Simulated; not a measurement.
# S2O8Mn2Os2Mo6, r2SCAN: a self-consistent calculation at fixed positions

Program: an electronic-structure code (development build), plane waves with its own PAW datasets. The cell is a stack of two films. It was generated, and needn't be a real material.

## Input

Lengths are in Å, energies in eV and positions fractional. Keys for the starting density, mixing and convergence are left out.

```yaml
crystal:
  lattice:
    - [6.755232, 0.010168, 0.213334]
    - [0.007165, 5.042898, 0.063763]
    - [0.265451, 0.112594, 8.491588]
  atoms:
    - { symbol: S, position: [0.146772, 0.50884, 0.082775] }
    - { symbol: S, position: [0.648694, 0.583309, 0.42145] }
    - { symbol: O, position: [0.327349, 0.367082, 0.139099] }
    - { symbol: O, position: [0.838274, 0.672716, 0.373647] }
    - { symbol: O, position: [0.466179, 0.700354, 0.352586] }
    - { symbol: O, position: [0.952122, 0.39348, 0.122826] }
    - { symbol: Mn, position: [0.389118, 0.007753, 0.245955] }
    - { symbol: Mn, position: [0.879097, 0.030234, 0.254571] }
    - { symbol: O, position: [0.145318, 0.831651, 0.141257] }
    - { symbol: O, position: [0.657781, 0.21261, 0.34514] }
    - { symbol: O, position: [0.647057, 0.948977, 0.113554] }
    - { symbol: O, position: [0.138927, 0.145691, 0.391198] }
    - { symbol: Os, position: [0.583262, 0.153215, 0.789402] }
    - { symbol: Os, position: [0.073793, 0.651338, 0.75897] }
    - { symbol: Mo, position: [0.945421, 0.17331, 0.875196] }
    - { symbol: Mo, position: [0.847266, 0.916851, 0.568438] }
    - { symbol: Mo, position: [0.213178, 0.185403, 0.673299] }
    - { symbol: Mo, position: [0.845343, 0.418704, 0.558072] }
    - { symbol: Mo, position: [0.437222, 0.673844, 0.675547] }
    - { symbol: Mo, position: [0.701874, 0.654287, 0.8912] }
kpoints:
  mp_grid: { grid: [3, 4, 2], shift: [0.5, 0.5, 0.0] }
magnetization:
  spin_polarized: false
scf:
  occupations: { method: fermi_dirac }
  lower_state_search: "off"
hamiltonian:
  pseudopotentials: { kind: paw }
  xc: r2scan
basis:
  ecutwfc: 500
```

## Result

- Free energy: -66745.2202 eV per cell, -3337.2610 eV per atom (its zero depends on the PAW datasets)
- Energy extrapolated to zero smearing: -66744.9124 eV per cell
- Valence electrons: 206
- k-points at the start of the run: 12
- Spin: not polarised

Electrons near each atom are the smooth valence density's integral over a sphere (radii in Å: S 1.32, O 0.95, Mn 1.40, Os 1.40, Mo 1.40). The spheres may overlap, only waves up to 11 Å⁻¹ are summed, and the values aren't ionic charges.

| Atom | Electrons |
|---|---|
| S 1 | 7.98 |
| S 2 | 8.84 |
| O 3 | 5.88 |
| O 4 | 6.24 |
| O 5 | 5.93 |
| O 6 | 5.99 |
| Mn 7 | 14.66 |
| Mn 8 | 14.79 |
| O 9 | 5.70 |
| O 10 | 5.63 |
| O 11 | 5.55 |
| O 12 | 5.51 |
| Os 13 | 14.74 |
| Os 14 | 15.02 |
| Mo 15 | 12.71 |
| Mo 16 | 12.91 |
| Mo 17 | 12.65 |
| Mo 18 | 13.42 |
| Mo 19 | 12.62 |
| Mo 20 | 12.45 |

Long-wave Fourier components of the smooth valence density, as its integral over the cell times exp(-iG·r), in electrons:

| h k l | d, Å | Re | Im |
|---|---|---|---|
| 0 0 1 | 8.477 | -11.4 | 11.9 |
| 1 0 0 | 6.745 | 13.8 | 21.4 |
| 1 0 1 | 5.447 | -2.40 | -2.70 |
| 1 0 -1 | 5.124 | 2.89 | -12.5 |
| 0 1 0 | 5.042 | 15.9 | -2.39 |
| 0 1 1 | 4.383 | -1.35 | -25.2 |
| 0 1 -1 | 4.285 | 1.57 | 17.9 |
| 0 0 2 | 4.238 | -42.2 | -4.40 |
| 1 1 0 | 4.042 | -6.77 | -5.92 |
| 1 -1 0 | 4.035 | -0.30 | 9.68 |
| 1 1 1 | 3.734 | -7.92 | 10.2 |
| 1 0 2 | 3.695 | -12.0 | 13.5 |
| 1 -1 1 | 3.667 | -8.98 | 4.86 |
| 1 -1 -1 | 3.620 | -11.6 | 7.37 |

This state isn't known to be the ground state.
